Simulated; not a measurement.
# B2Na3P4K3, r2SCAN: a self-consistent calculation at fixed positions

Program: an electronic-structure code (development build), plane waves with its own PAW datasets. The cell is a crystal's, with a point defect. It was generated, and needn't be a real material.

## Input

Lengths are in Å, energies in eV and positions fractional. Keys for the starting density, mixing and convergence are left out.

```yaml
crystal:
  lattice:
    - [-0.031612, 4.829347, -0.028728]
    - [6.408084, -2.454358, -0.03858]
    - [0.006718, 2.474629, -10.003002]
  atoms:
    - { symbol: B, position: [0.514527, 0.006135, 0.995932] }
    - { symbol: Na, position: [0.300884, 0.483115, 0.869336] }
    - { symbol: Na, position: [0.674388, 0.528635, 0.124613] }
    - { symbol: P, position: [0.470489, 0.311032, 0.391951] }
    - { symbol: P, position: [0.541375, 0.696033, 0.622403] }
    - { symbol: K, position: [0.970325, 0.851923, 0.827464] }
    - { symbol: K, position: [0.98187, 0.167172, 0.173234] }
    - { symbol: B, position: [0.51354, 0.500108, 0.496378] }
    - { symbol: P, position: [0.348953, 0.764207, 0.081932] }
    - { symbol: P, position: [0.648479, 0.254297, 0.919878] }
    - { symbol: Na, position: [0.185203, 0.774466, 0.414644] }
    - { symbol: K, position: [0.836623, 0.232477, 0.573677] }
kpoints:
  mp_grid: { grid: [4, 3, 2], shift: [0.0, 0.0, 0.0] }
magnetization:
  spin_polarized: false
scf:
  occupations: { method: fermi_dirac }
  lower_state_search: "off"
hamiltonian:
  pseudopotentials: { kind: paw }
  xc: r2scan
basis:
  ecutwfc: 500
```

## Result

- Free energy: -12448.2574 eV per cell, -1037.3548 eV per atom (its zero depends on the PAW datasets)
- Energy extrapolated to zero smearing: -12448.2574 eV per cell
- Valence electrons: 80
- k-points at the start of the run: 14
- Spin: not polarised

Electrons near each atom are the smooth valence density's integral over a sphere (radii in Å: B 1.15, Na 1.40, P 1.39, K 1.40). The spheres may overlap, only waves up to 11 Å⁻¹ are summed, and the values aren't ionic charges.

| Atom | Electrons |
|---|---|
| B 1 | 3.10 |
| Na 2 | 8.34 |
| Na 3 | 8.33 |
| P 4 | 4.99 |
| P 5 | 4.71 |
| K 6 | 7.85 |
| K 7 | 7.83 |
| B 8 | 3.33 |
| P 9 | 4.77 |
| P 10 | 4.78 |
| Na 11 | 8.14 |
| K 12 | 7.87 |

Long-wave Fourier components of the smooth valence density, as its integral over the cell times exp(-iG·r), in electrons:

| h k l | d, Å | Re | Im |
|---|---|---|---|
| 0 0 1 | 9.988 | 5.99 | -0.13 |
| 0 1 0 | 6.392 | -8.53 | 0.55 |
| 0 1 1 | 5.410 | -4.89 | -0.04 |
| 0 1 -1 | 5.358 | 0.93 | -0.04 |
| 0 0 2 | 4.994 | 8.86 | 1.28 |
| 1 -1 1 | 4.431 | 1.59 | 3.32 |
| 1 -1 0 | 4.417 | 1.74 | 1.97 |
| 1 0 1 | 4.402 | -2.26 | 2.00 |
| 1 0 0 | 4.374 | -0.99 | 0.80 |
| 0 1 2 | 3.956 | -9.65 | -0.07 |
| 0 1 -2 | 3.915 | 4.61 | -1.02 |
| 1 -1 2 | 3.762 | -2.73 | -2.77 |
| 1 0 2 | 3.754 | 11.1 | 0.54 |
| 1 -1 -1 | 3.736 | 13.6 | -0.74 |

This state isn't known to be the ground state.
